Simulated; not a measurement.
# Pr2Ge3Zn6, PBE: a self-consistent calculation at fixed positions

Program: an electronic-structure code (development build), plane waves with its own PAW datasets. The cell is strained, with displaced atoms. It was generated, and needn't be a real material.

## Input

Lengths are in Å, energies in eV and positions fractional. Keys for the starting density, mixing and convergence are left out.

```yaml
crystal:
  lattice:
    - [7.348468, -0.094465, 0.018223]
    - [-3.756043, 6.513639, -0.03042]
    - [0.009758, -0.013174, 3.997327]
  atoms:
    - { symbol: Pr, position: [0.314464, 0.671009, 0.005333] }
    - { symbol: Pr, position: [0.671041, 0.337986, 0.00149] }
    - { symbol: Ge, position: [0.351781, 0.027843, 0.554189] }
    - { symbol: Ge, position: [0.622999, 0.636275, 0.515607] }
    - { symbol: Ge, position: [0.992206, 0.392431, 0.581146] }
    - { symbol: Zn, position: [0.7404, 0.059767, 0.505392] }
    - { symbol: Zn, position: [0.34674, 0.357887, 0.481687] }
    - { symbol: Zn, position: [0.057102, 0.730247, 0.50723] }
    - { symbol: Zn, position: [0.150747, 0.001319, 0.982332] }
    - { symbol: Zn, position: [0.798987, 0.801271, 0.015499] }
    - { symbol: Zn, position: [0.993439, 0.169969, 0.98627] }
kpoints:
  mp_grid: { grid: [3, 3, 5], shift: [0.5, 0.5, 0.0] }
magnetization:
  spin_polarized: false
scf:
  occupations: { method: gaussian, width: 0.0258 }
  lower_state_search: "off"
hamiltonian:
  pseudopotentials: { kind: paw }
  xc: pbe
basis:
  ecutwfc: 420
```

## Result

- Free energy: -46666.8295 eV per cell, -4242.4390 eV per atom (its zero depends on the PAW datasets)
- Energy extrapolated to zero smearing: -46666.8242 eV per cell
- Valence electrons: 140
- k-points at the start of the run: 23
- Spin: not polarised

Electrons near each atom are the smooth valence density's integral over a sphere (radii in Å: Pr 1.40, Ge 1.40, Zn 1.40). The spheres may overlap, only waves up to 11 Å⁻¹ are summed, and the values aren't ionic charges.

| Atom | Electrons |
|---|---|
| Pr 1 | 10.54 |
| Pr 2 | 10.56 |
| Ge 3 | 13.43 |
| Ge 4 | 13.47 |
| Ge 5 | 13.42 |
| Zn 6 | 11.45 |
| Zn 7 | 11.70 |
| Zn 8 | 11.66 |
| Zn 9 | 11.95 |
| Zn 10 | 11.70 |
| Zn 11 | 11.77 |

Long-wave Fourier components of the smooth valence density, as the integral over the cell of the density times exp(-iG·r), in electrons:

| h k l | d, Å | Re | Im |
|---|---|---|---|
| 0 1 0 | 6.465 | 5.31 | -1.26 |
| 1 -1 0 | 6.459 | 8.36 | -1.61 |
| 1 0 0 | 6.319 | 10.8 | -1.02 |
| 0 0 1 | 3.997 | -15.8 | 10.6 |
| 1 -2 0 | 3.759 | -9.57 | -18.2 |
| 1 1 0 | 3.677 | 2.98 | -8.26 |
| 2 -1 0 | 3.673 | -24.4 | 14.0 |
| 1 -1 1 | 3.410 | 11.9 | -3.68 |
| 0 1 -1 | 3.410 | 8.56 | 0.75 |
| 0 1 1 | 3.390 | 15.7 | 2.52 |
| 1 -1 -1 | 3.388 | 11.0 | 7.97 |
| 1 0 1 | 3.380 | 15.0 | 7.51 |
| 1 0 -1 | 3.377 | 10.5 | -1.31 |
| 0 2 0 | 3.232 | -2.66 | -5.15 |

This state isn't known to be the ground state. Spin polarisation was switched off, and a magnetic state may lie much lower.
